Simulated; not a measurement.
# HoY, a composed functional: a self-consistent calculation at fixed positions

Program: an electronic-structure code (development build), plane waves with its own PAW datasets. The cell is a known structure type with other elements put in, then strained and with its atoms displaced. It was generated, and needn't be a real material.

## Input

Lengths are in Å, energies in eV and positions fractional. Keys for the starting density, mixing and convergence are left out.

```yaml
crystal:
  lattice:
    - [3.783067, -0.047207, 0.012901]
    - [-0.047207, 3.846761, -0.041119]
    - [0.012901, -0.041119, 3.680605]
  atoms:
    - { symbol: Ho, position: [0.936519, 0.939696, 0.970751] }
    - { symbol: "Y", position: [0.466394, 0.489911, 0.468945] }
kpoints:
  mp_grid: { grid: [5, 5, 5], shift: [0.5, 0.0, 0.5] }
magnetization:
  spin_polarized: false
scf:
  occupations: { method: fermi_dirac, width: 0.0823 }
  lower_state_search: standard
hamiltonian:
  pseudopotentials: { kind: paw }
  xc: { exchange: r2scan, correlation: pbesol }
basis:
  ecutwfc: 500
```

## Result

- Free energy: -15204.9427 eV per cell, -7602.4713 eV per atom (its zero depends on the PAW datasets)
- Energy extrapolated to zero smearing: -15204.7996 eV per cell
- Valence electrons: 32
- k-points at the start of the run: 63
- Spin: not polarised

Electrons near each atom are the smooth valence density's integral over a sphere (radii in Å: Ho 1.40, Y 1.40). The spheres may overlap, only waves up to 11 Å⁻¹ are summed, and the values aren't ionic charges.

| Atom | Electrons |
|---|---|
| Ho 1 | 19.06 |
| Y 2 | 9.00 |

Long-wave Fourier components of the smooth valence density, as its integral over the cell times exp(-iG·r), in electrons:

| h k l | d, Å | Re | Im |
|---|---|---|---|
| 0 1 0 | 3.845 | 7.83 | 5.36 |
| 1 0 0 | 3.782 | 7.83 | 4.64 |
| 0 0 1 | 3.680 | 8.71 | 1.55 |
| 1 -1 0 | 2.730 | 17.2 | 0.94 |
| 0 1 -1 | 2.688 | 16.7 | 1.84 |
| 1 1 0 | 2.664 | 13.1 | 9.91 |
| 1 0 1 | 2.646 | 14.4 | 8.53 |
| 0 1 1 | 2.630 | 14.6 | 7.69 |
| 1 0 -1 | 2.629 | 16.4 | 2.69 |
| 1 -1 1 | 2.214 | 7.11 | 1.00 |
| 1 -1 -1 | 2.172 | 6.90 | -1.52 |
| 1 1 -1 | 2.169 | 5.28 | 5.51 |
| 1 1 1 | 2.147 | 2.96 | 6.91 |
| 0 2 0 | 1.923 | 9.31 | 6.59 |

This state isn't known to be the ground state.
